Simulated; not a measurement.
# Tl4K4O4, r2SCAN: a self-consistent calculation at fixed positions

Program: an electronic-structure code (development build), plane waves with its own PAW datasets. The cell is strained, with displaced atoms. It was generated, and needn't be a real material.

## Input

Lengths are in Å, energies in eV and positions fractional. Keys for the starting density, mixing and convergence are left out.

```yaml
crystal:
  lattice:
    - [-0.246207, 6.741352, -0.182021]
    - [6.312913, -1.90411, -0.067107]
    - [1.839846, 0.090791, -5.96799]
  atoms:
    - { symbol: Tl, position: [0.178079, 0.740852, 0.845017] }
    - { symbol: Tl, position: [0.702653, 0.717216, 0.83109] }
    - { symbol: Tl, position: [0.306628, 0.272371, 0.155281] }
    - { symbol: Tl, position: [0.806055, 0.271559, 0.15111] }
    - { symbol: K, position: [0.071444, 0.259948, 0.667279] }
    - { symbol: K, position: [0.573708, 0.260244, 0.653247] }
    - { symbol: K, position: [0.447222, 0.738954, 0.355458] }
    - { symbol: K, position: [0.958663, 0.750286, 0.343927] }
    - { symbol: O, position: [0.386995, 0.487457, 0.746587] }
    - { symbol: O, position: [0.878545, 0.49719, 0.76667] }
    - { symbol: O, position: [0.133348, 0.506344, 0.232028] }
    - { symbol: O, position: [0.633989, 0.511966, 0.241267] }
kpoints:
  mp_grid: { grid: [3, 3, 3], shift: [0.0, 0.5, 0.5] }
magnetization:
  spin_polarized: false
scf:
  occupations: { method: fermi_dirac, width: 0.017 }
  lower_state_search: "off"
hamiltonian:
  pseudopotentials: { kind: paw }
  xc: r2scan
basis:
  ecutwfc: 500
```

## Result

- Free energy: -54280.1178 eV per cell, -4523.3432 eV per atom (its zero depends on the PAW datasets)
- Energy extrapolated to zero smearing: -54280.1178 eV per cell
- Valence electrons: 112
- k-points at the start of the run: 14
- Spin: not polarised

Electrons near each atom are the smooth valence density's integral over a sphere (radii in Å: Tl 1.40, K 1.40, O 0.95). The spheres may overlap, only waves up to 11 Å⁻¹ are summed, and the values aren't ionic charges.

| Atom | Electrons |
|---|---|
| Tl 1 | 11.31 |
| Tl 2 | 11.36 |
| Tl 3 | 11.30 |
| Tl 4 | 11.32 |
| K 5 | 7.97 |
| K 6 | 7.98 |
| K 7 | 7.97 |
| K 8 | 7.95 |
| O 9 | 5.62 |
| O 10 | 5.67 |
| O 11 | 5.62 |
| O 12 | 5.61 |

Long-wave Fourier components of the smooth valence density, as the integral over the cell of the density times exp(-iG·r), in electrons:

| h k l | d, Å | Re | Im |
|---|---|---|---|
| 1 0 0 | 6.328 | 1.49 | 0.46 |
| 0 0 1 | 5.927 | 8.30 | 1.16 |
| 0 1 0 | 5.925 | -29.9 | 0.07 |
| 1 -1 0 | 5.346 | 1.26 | -3.29 |
| 0 1 1 | 5.059 | -12.5 | -2.00 |
| 1 0 1 | 4.651 | 1.11 | 0.98 |
| 1 -1 -1 | 4.353 | -3.03 | -2.85 |
| 1 0 -1 | 4.061 | 3.60 | -0.56 |
| 1 1 0 | 3.728 | 0.72 | 0.25 |
| 1 -1 1 | 3.673 | 1.11 | -0.47 |
| 0 1 -1 | 3.655 | 4.33 | -1.04 |
| 1 1 1 | 3.644 | -0.06 | -0.93 |
| 2 -1 0 | 3.307 | -3.95 | -2.65 |
| 2 0 0 | 3.164 | -6.84 | -2.78 |

This state isn't known to be the ground state.
